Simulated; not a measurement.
# BiNi, a composed functional: a self-consistent calculation at fixed positions

Program: an electronic-structure code (development build), plane waves with its own PAW datasets. The system is an isolated atom, molecule or cluster in a periodic box.

## Input

Lengths are in Å, energies in eV and positions fractional. Keys for the starting density, mixing and convergence are left out.

```yaml
crystal:
  lattice:
    - [11.88132, 0.0, 0.0]
    - [0.0, 10.526751, 0.0]
    - [0.0, 0.0, 13.036605]
  atoms:
    - { symbol: Bi, position: [0.279686, 0.526819, 0.258561] }
    - { symbol: Ni, position: [0.364072, 0.317068, 0.369343] }
kpoints:
  mp_grid: { grid: [1, 1, 1], shift: [0.0, 0.0, 0.0] }
magnetization:
  spin_polarized: false
scf:
  occupations: { method: methfessel_paxton, width: 0.0538 }
  lower_state_search: "off"
hamiltonian:
  pseudopotentials: { kind: paw }
  xc: { exchange: rpw86, correlation: none }
basis:
  ecutwfc: 420
```

## Result

- Free energy: -18170.7960 eV per cell, -9085.3980 eV per atom (its zero depends on the PAW datasets)
- Energy extrapolated to zero smearing: -18170.7906 eV per cell
- Valence electrons: 33
- k-points at the start of the run: 1
- Spin: not polarised

Electrons near each atom are the smooth valence density's integral over a sphere (radii in Å: Bi 1.40, Ni 1.38). The spheres may overlap, only waves up to 11 Å⁻¹ are summed, and the values aren't ionic charges.

| Atom | Electrons |
|---|---|
| Bi 1 | 12.58 |
| Ni 2 | 16.90 |

Long-wave Fourier components of the smooth valence density, as its integral over the cell times exp(-iG·r), in electrons:

| h k l | d, Å | Re | Im |
|---|---|---|---|
| 0 0 1 | 13.037 | -12.8 | -27.3 |
| 1 0 0 | 11.881 | -14.2 | -27.2 |
| 0 1 0 | 10.527 | -21.1 | -13.7 |
| 1 0 1 | 8.781 | -15.1 | 20.5 |
| 1 0 -1 | 8.781 | 30.8 | -1.24 |
| 0 1 1 | 8.190 | -3.70 | 28.9 |
| 0 1 -1 | 8.190 | 14.9 | -7.91 |
| 1 1 0 | 7.879 | -2.52 | 28.1 |
| 1 -1 0 | 7.879 | 16.8 | 8.43 |
| 1 1 1 | 6.743 | 27.7 | -10.3 |
| 1 1 -1 | 6.743 | -18.7 | -11.8 |
| 1 -1 1 | 6.743 | -1.80 | -9.60 |
| 1 -1 -1 | 6.743 | -20.2 | 14.6 |
| 0 0 2 | 6.518 | -13.9 | 18.1 |

This state isn't known to be the ground state.
